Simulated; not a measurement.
# Sr2MoFeO6, PBE: a self-consistent calculation at fixed positions

Program: an electronic-structure code (development build), plane waves with its own PAW datasets. The cell is a slab in vacuum. It was generated, and needn't be a real material.

## Input

Lengths are in Å, energies in eV and positions fractional. Keys for the starting density, mixing and convergence are left out.

```yaml
crystal:
  lattice:
    - [5.44291, 0.0, 0.0]
    - [0.004182, -5.451862, 0.0]
    - [0.0, 0.0, 14.15981]
  atoms:
    - { symbol: Sr, position: [0.383632, 0.111326, 0.207957], spin: 0.0 }
    - { symbol: Sr, position: [0.88087, 0.614029, 0.197149], spin: 0.0 }
    - { symbol: Mo, position: [0.370638, 0.612631, 0.063805], spin: 2.0 }
    - { symbol: Fe, position: [0.852311, 0.128136, 0.069455], spin: 4.0 }
    - { symbol: O, position: [0.368988, 0.584465, 0.206375], spin: 0.0 }
    - { symbol: O, position: [0.858751, 0.126039, 0.183169], spin: 0.0 }
    - { symbol: O, position: [0.123281, 0.346609, 0.072672], spin: 0.0 }
    - { symbol: O, position: [0.61744, 0.348389, 0.055522], spin: 0.0 }
    - { symbol: O, position: [0.638427, 0.86547, 0.047975], spin: 0.0 }
    - { symbol: O, position: [0.127216, 0.872336, 0.071944], spin: 0.0 }
kpoints:
  mp_grid: { grid: [4, 4, 1], shift: [0.0, 0.0, 0.0] }
magnetization:
  spin_polarized: true
scf:
  occupations: { method: fermi_dirac, width: 0.1297 }
hamiltonian:
  pseudopotentials: { kind: paw }
  xc: pbe
basis:
  ecutwfc: 420
```

## Result

- Free energy: -19931.9233 eV per cell, -1993.1923 eV per atom (its zero depends on the PAW datasets)
- Energy extrapolated to zero smearing: -19931.7718 eV per cell
- Valence electrons: 86
- k-points at the start of the run: 10
- Spin: collinear
- Total spin moment of the cell: about 0.6 μB

Electrons near each atom are the smooth valence density's integral over a sphere (radii in Å: Sr 1.40, Mo 1.40, Fe 1.40, O 0.95). The spheres may overlap, only waves up to 11 Å⁻¹ are summed, and the values aren't ionic charges. The spin moments are the program's own, from other spheres that don't overlap.

| Atom | Electrons | Spin moment, μB |
|---|---|---|
| Sr 1 | 8.02 | 0.00 |
| Sr 2 | 8.04 | 0.00 |
| Mo 3 | 13.04 | -0.50 |
| Fe 4 | 17.62 | 1.10 |
| O 5 | 5.61 | -0.02 |
| O 6 | 5.79 | 0.04 |
| O 7 | 5.68 | 0.01 |
| O 8 | 5.71 | 0.06 |
| O 9 | 5.64 | 0.03 |
| O 10 | 5.66 | -0.01 |

Long-wave Fourier components of the smooth valence density, as the integral over the cell of the density times exp(-iG·r), in electrons:

| h k l | d, Å | Re | Im |
|---|---|---|---|
| 0 0 1 | 14.160 | 58.4 | -50.2 |
| 0 0 2 | 7.080 | 11.8 | -53.1 |
| 0 1 0 | 5.452 | 1.57 | -4.85 |
| 1 0 0 | 5.443 | 0.54 | 3.57 |
| 0 1 1 | 5.088 | -0.69 | -3.99 |
| 0 1 -1 | 5.088 | 5.11 | -3.68 |
| 1 0 1 | 5.080 | 1.79 | 3.36 |
| 1 0 -1 | 5.080 | 0.52 | 5.17 |
| 0 0 3 | 4.720 | -4.59 | -28.5 |
| 0 1 2 | 4.320 | -1.82 | -3.36 |
| 0 1 -2 | 4.320 | 7.06 | 0.45 |
| 1 0 2 | 4.315 | 3.46 | 0.38 |
| 1 0 -2 | 4.315 | -2.64 | 7.71 |
| 1 1 0 | 3.853 | 19.8 | 4.39 |

This state isn't known to be the ground state.
